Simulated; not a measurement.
# O4Cr2Au2, PBEsol +U with spin-orbit coupling: a self-consistent calculation at fixed positions

Program: an electronic-structure code (development build), plane waves with its own PAW datasets. The cell is a known structure type with other elements put in, at an estimated volume. It was generated, and needn't be a real material.

## Input

Lengths are in Å, energies in eV and positions fractional. Keys for the starting density, mixing and convergence are left out.

```yaml
crystal:
  lattice:
    - [2.900841, 0.0, 0.0]
    - [-1.450421, 2.512206, 0.0]
    - [0.0, 0.0, 11.901581]
  atoms:
    - { symbol: O, position: [0.3333, 0.6667, 0.0792] }
    - { symbol: O, position: [0.6666, 0.3333, 0.5792] }
    - { symbol: O, position: [0.3333, 0.6667, 0.4208] }
    - { symbol: O, position: [0.6667, 0.3334, 0.9208] }
    - { symbol: Cr, position: [0.0, 0.0, 0.0], spin: 3, spin_axis: [0.0, 0.0, 1.0] }
    - { symbol: Cr, position: [0.0, 0.0, 0.5], spin: -3, spin_axis: [0.0, 0.0, 1.0] }
    - { symbol: Au, position: [0.3333, 0.6667, 0.25] }
    - { symbol: Au, position: [0.6666, 0.3333, 0.75] }
kpoints:
  mp_grid: { grid: [7, 7, 2], shift: [0.0, 0.0, 0.0] }
magnetization:
  noncollinear: true
  spin_orbit: true
scf:
  occupations: { method: gaussian, width: 0.0171 }
hamiltonian:
  pseudopotentials: { kind: paw_fr }
  xc: pbesol
  hubbard:
    projectors: all-electron-ortho-atomic
    sites: [{ species: Cr, l: d, u_eff: 1.3 }]
basis:
  ecutwfc: 420
```

## Result

- Free energy: -35027.7114 eV per cell, -4378.4639 eV per atom (its zero depends on the PAW datasets)
- Energy extrapolated to zero smearing: -35027.7114 eV per cell
- Valence electrons: 90
- k-points at the start of the run: 98
- Spin: spinor wavefunctions
- Total spin moment of the cell: about (0.0, 0.0, 0.0) μB

Electrons near each atom are the smooth valence density's integral over a sphere (radii in Å: O 0.95, Cr 1.40, Au 1.40). The spheres may overlap, only waves up to 11 Å⁻¹ are summed, and the values aren't ionic charges. The spin moments are the program's own, under a smooth weight round each atom that overlaps its neighbours', so an atom can show some of a neighbour's spin and they needn't add up to the total.

| Atom | Electrons | Spin moment (x, y, z), μB |
|---|---|---|
| O 1 | 5.83 | 0.00, 0.00, 0.46 |
| O 2 | 5.83 | 0.00, 0.00, -0.46 |
| O 3 | 5.83 | 0.00, 0.00, -0.46 |
| O 4 | 5.83 | 0.00, 0.00, 0.46 |
| Cr 5 | 14.78 | 0.01, -0.01, 2.56 |
| Cr 6 | 14.78 | 0.01, -0.01, -2.56 |
| Au 7 | 18.04 | 0.00, 0.00, 0.00 |
| Au 8 | 18.04 | 0.00, 0.00, 0.00 |

Eigenvalues of the Hubbard occupation matrices (spin and orbital together):

- Cr 5 3d: 0.09 0.11 0.11 0.26 0.26 0.35 0.35 0.97 0.98 0.98
- Cr 6 3d: 0.09 0.11 0.11 0.26 0.26 0.35 0.35 0.97 0.98 0.98

Long-wave Fourier components of the smooth valence density, as its integral over the cell times exp(-iG·r), in electrons:

| h k l | d, Å | Re | Im |
|---|---|---|---|
| 0 0 2 | 5.951 | 3.56 | 0.00 |
| 0 0 4 | 2.975 | 34.9 | 0.00 |
| 0 1 0 | 2.512 | -0.98 | 0.00 |
| 1 -1 0 | 2.512 | -0.99 | -0.01 |
| 1 0 0 | 2.512 | -0.99 | 0.00 |
| 0 1 1 | 2.458 | 22.6 | 0.00 |
| 0 1 -1 | 2.458 | -22.6 | 0.00 |
| 1 -1 1 | 2.458 | 22.6 | 0.01 |
| 1 -1 -1 | 2.458 | -22.6 | -0.01 |
| 1 0 1 | 2.458 | -22.6 | -0.01 |
| 1 0 -1 | 2.458 | 22.6 | 0.01 |
| 0 1 2 | 2.314 | 20.1 | 0.00 |
| 0 1 -2 | 2.314 | 20.1 | 0.00 |
| 1 -1 2 | 2.314 | 20.1 | 0.00 |

This state isn't known to be the ground state.
